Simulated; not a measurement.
# PBO4, a composed functional: a self-consistent calculation at fixed positions

Program: an electronic-structure code (development build), plane waves with its own PAW datasets. The cell matches entry 1010299 of the Crystallography Open Database, at 0.978 times its volume per atom.

## Input

Lengths are in Å, energies in eV and positions fractional. Keys for the starting density, mixing and convergence are left out.

```yaml
crystal:
  lattice:
    - [-2.14961841, 2.14961841, 3.29489064]
    - [2.14961841, -2.14961841, 3.29489064]
    - [2.14961841, 2.14961841, -3.29489064]
  atoms:
    - { symbol: P, position: [0.0, 0.0, 0.0] }
    - { symbol: B, position: [0.75, 0.25, 0.5] }
    - { symbol: O, position: [0.391, 0.269, 0.398] }
    - { symbol: O, position: [0.731, 0.129, 0.122] }
    - { symbol: O, position: [0.871, 0.993, 0.602] }
    - { symbol: O, position: [0.007, 0.609, 0.878] }
kpoints:
  mp_grid: { grid: [5, 5, 6], shift: [0.5, 0.5, 0.0] }
magnetization:
  spin_polarized: false
scf:
  occupations: { method: gaussian, width: 0.0141 }
  lower_state_search: "off"
hamiltonian:
  pseudopotentials: { kind: paw }
  xc: { exchange: { b88: 0.64, rpbe: 0.36 }, correlation: pbe }
basis:
  ecutwfc: 420
```

## Result

- Free energy: -3194.3164 eV per cell, -532.3861 eV per atom (its zero depends on the PAW datasets)
- Energy extrapolated to zero smearing: -3194.3164 eV per cell
- Valence electrons: 32
- k-points at the start of the run: 76
- Spin: not polarised

Electrons near each atom are the smooth valence density's integral over a sphere (radii in Å: P 1.39, B 1.15, O 0.95). The spheres may overlap, only waves up to 11 Å⁻¹ are summed, and the values aren't ionic charges.

| Atom | Electrons |
|---|---|
| P 1 | 9.85 |
| B 2 | 5.60 |
| O 3 | 6.09 |
| O 4 | 6.09 |
| O 5 | 6.09 |
| O 6 | 6.09 |

Long-wave Fourier components of the smooth valence density, as its integral over the cell times exp(-iG·r), in electrons:

| h k l | d, Å | Re | Im |
|---|---|---|---|
| 0 1 0 | 3.601 | 5.98 | -6.56 |
| 0 1 -1 | 3.601 | 5.98 | 6.56 |
| 1 0 0 | 3.601 | 5.98 | 6.56 |
| 1 0 -1 | 3.601 | 5.98 | -6.56 |
| 1 1 -1 | 3.295 | -0.89 | 0.00 |
| 0 0 1 | 3.040 | -0.33 | 0.00 |
| 1 -1 0 | 3.040 | -0.33 | 0.00 |
| 0 2 -1 | 2.234 | 1.28 | -10.8 |
| 1 1 0 | 2.234 | 1.28 | 10.8 |
| 1 1 -2 | 2.234 | 1.28 | 10.8 |
| 2 0 -1 | 2.234 | 1.28 | -10.8 |
| 1 -1 1 | 2.150 | -6.64 | 0.00 |
| 1 -1 -1 | 2.150 | -6.64 | 0.00 |
| 1 2 -2 | 1.956 | -2.49 | 2.27 |

This state isn't known to be the ground state.
